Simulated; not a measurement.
# Sb4Ru2, r2SCAN: a self-consistent calculation at fixed positions

Program: an electronic-structure code (development build), plane waves with its own PAW datasets. The cell is a known structure type with other elements put in, then strained and with its atoms displaced. It was generated, and needn't be a real material.

## Input

Lengths are in Å, energies in eV and positions fractional. Keys for the starting density, mixing and convergence are left out.

```yaml
crystal:
  lattice:
    - [5.851942, -0.013499, -0.0028]
    - [-0.015191, 6.589607, 0.01068]
    - [-0.001514, 0.005131, 3.150478]
  atoms:
    - { symbol: Sb, position: [0.186126, 0.351861, 0.000172] }
    - { symbol: Sb, position: [0.825857, 0.64659, 0.99439] }
    - { symbol: Sb, position: [0.676226, 0.141832, 0.461935] }
    - { symbol: Sb, position: [0.312647, 0.848716, 0.522517] }
    - { symbol: Ru, position: [0.996414, 0.016004, 0.002063] }
    - { symbol: Ru, position: [0.493596, 0.509394, 0.469124] }
kpoints:
  mp_grid: { grid: [3, 3, 6], shift: [0.5, 0.5, 0.5] }
magnetization:
  spin_polarized: false
scf:
  occupations: { method: fermi_dirac }
  lower_state_search: "off"
hamiltonian:
  pseudopotentials: { kind: paw }
  xc: r2scan
basis:
  ecutwfc: 500
```

## Result

- Free energy: -37779.1264 eV per cell, -6296.5211 eV per atom (its zero depends on the PAW datasets)
- Energy extrapolated to zero smearing: -37779.1198 eV per cell
- Valence electrons: 92
- k-points at the start of the run: 27
- Spin: not polarised

Electrons near each atom are the smooth valence density's integral over a sphere (radii in Å: Sb 1.40, Ru 1.40). The spheres may overlap, only waves up to 11 Å⁻¹ are summed, and the values aren't ionic charges.

| Atom | Electrons |
|---|---|
| Sb 1 | 13.36 |
| Sb 2 | 13.27 |
| Sb 3 | 13.31 |
| Sb 4 | 13.30 |
| Ru 5 | 15.50 |
| Ru 6 | 15.47 |

Long-wave Fourier components of the smooth valence density, as its integral over the cell times exp(-iG·r), in electrons:

| h k l | d, Å | Re | Im |
|---|---|---|---|
| 0 1 0 | 6.590 | 0.05 | -0.21 |
| 1 0 0 | 5.852 | 0.25 | -1.01 |
| 1 -1 0 | 4.386 | 13.4 | 2.24 |
| 1 1 0 | 4.366 | 13.5 | 0.20 |
| 0 2 0 | 3.295 | 10.3 | -3.71 |
| 0 0 1 | 3.151 | 0.54 | -2.69 |
| 2 0 0 | 2.926 | -3.52 | 1.25 |
| 1 -2 0 | 2.877 | -29.9 | 1.71 |
| 1 2 0 | 2.865 | 29.3 | 0.27 |
| 0 1 1 | 2.846 | -4.72 | -1.02 |
| 0 1 -1 | 2.839 | 0.63 | -2.85 |
| 1 0 -1 | 2.775 | 29.3 | -1.52 |
| 1 0 1 | 2.773 | 34.3 | 2.88 |
| 2 -1 0 | 2.679 | 19.3 | -1.11 |

This state isn't known to be the ground state.
